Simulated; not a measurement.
# K2PtS2, r2SCAN: a self-consistent calculation at fixed positions

Program: an electronic-structure code (development build), plane waves with its own PAW datasets. The cell is strained, with displaced atoms. It was generated, and needn't be a real material.

## Input

Lengths are in Å, energies in eV and positions fractional. Keys for the starting density, mixing and convergence are left out.

```yaml
crystal:
  lattice:
    - [-0.05033, 0.003568, 3.702622]
    - [4.775126, -3.581468, 1.78211]
    - [4.811351, 3.5628, -1.913474]
  atoms:
    - { symbol: K, position: [0.537791, 0.667652, 0.71969] }
    - { symbol: K, position: [0.549305, 0.340585, 0.312714] }
    - { symbol: Pt, position: [0.047758, 0.984739, 0.005826] }
    - { symbol: S, position: [0.697251, 0.819992, 0.238362] }
    - { symbol: S, position: [0.364501, 0.209414, 0.805791] }
kpoints:
  mp_grid: { grid: [6, 3, 3], shift: [0.0, 0.5, 0.5] }
magnetization:
  spin_polarized: false
scf:
  occupations: { method: fermi_dirac }
  lower_state_search: "off"
hamiltonian:
  pseudopotentials: { kind: paw }
  xc: r2scan
basis:
  ecutwfc: 500
```

## Result

- Free energy: -17438.4627 eV per cell, -3487.6925 eV per atom (its zero depends on the PAW datasets)
- Energy extrapolated to zero smearing: -17438.4626 eV per cell
- Valence electrons: 48
- k-points at the start of the run: 28
- Spin: not polarised

Electrons near each atom are the smooth valence density's integral over a sphere (radii in Å: K 1.40, Pt 1.40, S 1.32). The spheres may overlap, only waves up to 11 Å⁻¹ are summed, and the values aren't ionic charges.

| Atom | Electrons |
|---|---|
| K 1 | 7.84 |
| K 2 | 7.83 |
| Pt 3 | 17.20 |
| S 4 | 5.51 |
| S 5 | 5.43 |

Long-wave Fourier components of the smooth valence density, as the integral over the cell of the density times exp(-iG·r), in electrons:

| h k l | d, Å | Re | Im |
|---|---|---|---|
| 0 1 0 | 5.740 | 11.2 | 1.38 |
| 0 0 1 | 5.719 | 13.3 | -0.41 |
| 0 1 1 | 4.792 | 14.0 | 0.06 |
| 0 1 -1 | 3.574 | 17.7 | 2.24 |
| 1 0 -1 | 3.485 | 8.31 | -3.39 |
| 1 1 0 | 3.422 | 11.6 | -2.41 |
| 1 0 0 | 3.289 | -2.17 | 0.03 |
| 1 1 -1 | 3.284 | 1.32 | 0.12 |
| 0 2 1 | 2.921 | 21.8 | -0.57 |
| 0 1 2 | 2.912 | 19.4 | -1.95 |
| 0 2 0 | 2.870 | 2.01 | 2.88 |
| 0 0 2 | 2.860 | -1.76 | 2.07 |
| 1 -1 -1 | 2.745 | 13.1 | -4.58 |
| 1 0 -2 | 2.738 | 18.1 | -2.77 |

This state isn't known to be the ground state.
